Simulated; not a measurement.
# P2HgSe4, r2SCAN: a self-consistent calculation at fixed positions

Program: an electronic-structure code (development build), plane waves with its own PAW datasets. The cell is a known structure type with other elements put in, then strained and with its atoms displaced. It was generated, and needn't be a real material.

## Input

Lengths are in Å, energies in eV and positions fractional. Keys for the starting density, mixing and convergence are left out.

```yaml
crystal:
  lattice:
    - [-0.113868, 5.850145, -0.0441]
    - [5.779741, -0.113868, 0.009727]
    - [2.823785, 2.909627, -5.51364]
  atoms:
    - { symbol: P, position: [0.804489, 0.215398, 0.471542] }
    - { symbol: Hg, position: [0.007862, 0.985134, 0.930195] }
    - { symbol: Se, position: [0.483526, 0.469475, 0.67608] }
    - { symbol: Se, position: [0.607317, 0.071986, 0.293875] }
    - { symbol: Se, position: [0.929182, 0.854933, 0.700024] }
    - { symbol: Se, position: [0.168842, 0.617107, 0.244466] }
    - { symbol: P, position: [0.507412, 0.486707, 0.019788] }
kpoints:
  mp_grid: { grid: [4, 4, 4], shift: [0.0, 0.0, 0.5] }
magnetization:
  spin_polarized: false
scf:
  occupations: { method: fermi_dirac, width: 0.0356 }
  lower_state_search: "off"
hamiltonian:
  pseudopotentials: { kind: paw }
  xc: r2scan
basis:
  ecutwfc: 500
```

## Result

- Free energy: -37255.7342 eV per cell, -5322.2477 eV per atom (its zero depends on the PAW datasets)
- Energy extrapolated to zero smearing: -37255.7324 eV per cell
- Valence electrons: 94
- k-points at the start of the run: 32
- Spin: not polarised

Electrons near each atom are the smooth valence density's integral over a sphere (radii in Å: P 1.39, Hg 1.40, Se 1.40). The spheres may overlap, only waves up to 11 Å⁻¹ are summed, and the values aren't ionic charges.

| Atom | Electrons |
|---|---|
| P 1 | 4.31 |
| Hg 2 | 18.72 |
| Se 3 | 14.84 |
| Se 4 | 14.97 |
| Se 5 | 15.31 |
| Se 6 | 15.00 |
| P 7 | 4.29 |

Long-wave Fourier components of the smooth valence density, as its integral over the cell times exp(-iG·r), in electrons:

| h k l | d, Å | Re | Im |
|---|---|---|---|
| 0 0 1 | 5.496 | 1.51 | 4.59 |
| 1 0 1 | 5.194 | 8.98 | 2.82 |
| 1 0 0 | 5.130 | 9.05 | 3.58 |
| 0 1 0 | 5.120 | 11.0 | 9.44 |
| 0 1 1 | 5.107 | 4.89 | 5.63 |
| 1 -1 0 | 4.192 | 15.1 | -1.01 |
| 1 1 1 | 4.031 | 17.0 | 14.3 |
| 1 -1 1 | 3.354 | 23.3 | 46.2 |
| 1 -1 -1 | 3.312 | -2.86 | -49.1 |
| 1 1 2 | 3.263 | 9.51 | -33.4 |
| 1 1 0 | 3.238 | 28.0 | 36.3 |
| 1 0 2 | 3.126 | 5.08 | 10.4 |
| 0 1 -1 | 3.098 | 13.7 | 1.48 |
| 0 1 2 | 3.090 | 13.6 | 10.9 |

This state isn't known to be the ground state.
